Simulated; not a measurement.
# Au2Br6Cs2, BLYP: a self-consistent calculation at fixed positions

Program: an electronic-structure code (development build), plane waves with its own PAW datasets. The cell is strained, with displaced atoms. It was generated, and needn't be a real material.

## Input

Lengths are in Å, energies in eV and positions fractional. Keys for the starting density, mixing and convergence are left out.

```yaml
crystal:
  lattice:
    - [0.076404, 7.708094, -0.055012]
    - [7.730981, 0.076404, -0.067653]
    - [3.952989, 3.932335, -5.801684]
  atoms:
    - { symbol: Au, position: [0.006827, 0.980937, 0.025391] }
    - { symbol: Au, position: [0.507544, 0.499712, 0.024196] }
    - { symbol: Br, position: [0.225262, 0.224873, 0.008244] }
    - { symbol: Br, position: [0.218973, 0.751472, 0.015114] }
    - { symbol: Br, position: [0.774427, 0.775226, 0.000591] }
    - { symbol: Br, position: [0.796875, 0.228084, 0.993957] }
    - { symbol: Br, position: [0.718904, 0.716423, 0.561767] }
    - { symbol: Br, position: [0.288328, 0.279869, 0.429179] }
    - { symbol: Cs, position: [0.718891, 0.225157, 0.520423] }
    - { symbol: Cs, position: [0.255024, 0.763622, 0.502147] }
kpoints:
  mp_grid: { grid: [3, 3, 3], shift: [0.0, 0.0, 0.5] }
magnetization:
  spin_polarized: false
scf:
  occupations: { method: fermi_dirac }
  lower_state_search: "off"
hamiltonian:
  pseudopotentials: { kind: paw }
  xc: blyp
basis:
  ecutwfc: 420
```

## Result

- Free energy: -54508.2724 eV per cell, -5450.8272 eV per atom (its zero depends on the PAW datasets)
- Energy extrapolated to zero smearing: -54508.2684 eV per cell
- Valence electrons: 98
- k-points at the start of the run: 14
- Spin: not polarised

Electrons near each atom are the smooth valence density's integral over a sphere (radii in Å: Au 1.40, Br 1.40, Cs 1.40). The spheres may overlap, only waves up to 11 Å⁻¹ are summed, and the values aren't ionic charges.

| Atom | Electrons |
|---|---|
| Au 1 | 17.92 |
| Au 2 | 17.80 |
| Br 3 | 6.10 |
| Br 4 | 6.16 |
| Br 5 | 6.07 |
| Br 6 | 6.10 |
| Br 7 | 6.06 |
| Br 8 | 6.20 |
| Cs 9 | 6.67 |
| Cs 10 | 6.67 |

Long-wave Fourier components of the smooth valence density, as its integral over the cell times exp(-iG·r), in electrons:

| h k l | d, Å | Re | Im |
|---|---|---|---|
| 0 1 1 | 6.463 | -0.07 | 1.76 |
| 1 0 1 | 6.440 | 1.96 | -0.26 |
| 0 1 0 | 6.361 | 1.82 | 2.05 |
| 1 0 0 | 6.357 | 0.49 | -0.10 |
| 0 0 1 | 5.739 | 31.6 | -5.08 |
| 1 1 1 | 5.511 | 31.0 | -4.76 |
| 1 -1 0 | 5.404 | 31.0 | -3.16 |
| 1 1 2 | 4.020 | 28.8 | -8.78 |
| 1 -1 -1 | 3.939 | 30.0 | 3.85 |
| 1 1 0 | 3.932 | 29.4 | 1.67 |
| 1 -1 1 | 3.930 | 28.6 | -6.51 |
| 0 2 1 | 3.865 | 28.7 | -1.12 |
| 2 0 1 | 3.853 | 28.6 | -4.94 |
| 0 1 2 | 3.453 | 6.83 | 1.64 |

This state isn't known to be the ground state.
